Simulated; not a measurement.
# Ge8Li4Ca4, PBE: a self-consistent calculation at fixed positions

Program: an electronic-structure code (development build), plane waves with its own PAW datasets. The cell is strained, with displaced atoms. It was generated, and needn't be a real material.

## Input

Lengths are in Å, energies in eV and positions fractional. Keys for the starting density, mixing and convergence are left out.

```yaml
crystal:
  lattice:
    - [7.854516, 0.003409, -0.04932]
    - [0.00166, 3.786763, 0.038315]
    - [-0.065821, 0.105, 10.341584]
  atoms:
    - { symbol: Ge, position: [0.676717, 0.289391, 0.677612] }
    - { symbol: Ge, position: [0.849913, 0.774206, 0.191763] }
    - { symbol: Ge, position: [0.176519, 0.268178, 0.805685] }
    - { symbol: Ge, position: [0.321914, 0.758332, 0.322039] }
    - { symbol: Li, position: [0.985209, 0.258615, 0.609978] }
    - { symbol: Li, position: [0.521649, 0.769132, 0.102909] }
    - { symbol: Li, position: [0.501454, 0.286142, 0.877199] }
    - { symbol: Li, position: [0.012393, 0.745284, 0.387133] }
    - { symbol: Ge, position: [0.272957, 0.313849, 0.436818] }
    - { symbol: Ge, position: [0.259933, 0.785463, 0.912629] }
    - { symbol: Ge, position: [0.731126, 0.25988, 0.072264] }
    - { symbol: Ge, position: [0.79168, 0.755687, 0.562584] }
    - { symbol: Ca, position: [0.118567, 0.238952, 0.110709] }
    - { symbol: Ca, position: [0.366281, 0.725652, 0.633293] }
    - { symbol: Ca, position: [0.657387, 0.206083, 0.37173] }
    - { symbol: Ca, position: [0.841945, 0.698282, 0.868142] }
kpoints:
  mp_grid: { grid: [3, 5, 2], shift: [0.5, 0.0, 0.5] }
magnetization:
  spin_polarized: false
scf:
  occupations: { method: fermi_dirac }
  lower_state_search: "off"
hamiltonian:
  pseudopotentials: { kind: paw }
  xc: pbe
basis:
  ecutwfc: 420
```

## Result

- Free energy: -42451.0536 eV per cell, -2653.1909 eV per atom (its zero depends on the PAW datasets)
- Energy extrapolated to zero smearing: -42450.9636 eV per cell
- Valence electrons: 164
- k-points at the start of the run: 15
- Spin: not polarised

Electrons near each atom are the smooth valence density's integral over a sphere (radii in Å: Ge 1.40, Li 1.40, Ca 1.40). The spheres may overlap, only waves up to 11 Å⁻¹ are summed, and the values aren't ionic charges.

| Atom | Electrons |
|---|---|
| Ge 1 | 13.19 |
| Ge 2 | 13.17 |
| Ge 3 | 13.29 |
| Ge 4 | 13.36 |
| Li 5 | 3.04 |
| Li 6 | 2.83 |
| Li 7 | 2.90 |
| Li 8 | 3.00 |
| Ge 9 | 13.39 |
| Ge 10 | 13.29 |
| Ge 11 | 13.18 |
| Ge 12 | 13.23 |
| Ca 13 | 8.52 |
| Ca 14 | 8.59 |
| Ca 15 | 8.54 |
| Ca 16 | 8.53 |

Long-wave Fourier components of the smooth valence density, as its integral over the cell times exp(-iG·r), in electrons:

| h k l | d, Å | Re | Im |
|---|---|---|---|
| 0 0 1 | 10.339 | -2.93 | 2.48 |
| 1 0 0 | 7.854 | 1.72 | 1.15 |
| 1 0 -1 | 6.293 | 9.99 | 1.77 |
| 1 0 1 | 6.216 | 16.3 | -0.68 |
| 0 0 2 | 5.170 | -2.02 | 1.12 |
| 1 0 -2 | 4.343 | -44.3 | 6.25 |
| 1 0 2 | 4.293 | 41.0 | -2.84 |
| 2 0 0 | 3.927 | -62.7 | 8.49 |
| 0 1 0 | 3.786 | -5.12 | 0.75 |
| 2 0 -1 | 3.687 | -8.79 | -5.66 |
| 2 0 1 | 3.656 | 14.4 | -13.9 |
| 0 1 1 | 3.579 | 12.9 | -8.63 |
| 0 1 -1 | 3.532 | -4.19 | 4.52 |
| 0 0 3 | 3.446 | -2.72 | -2.66 |

This state isn't known to be the ground state.
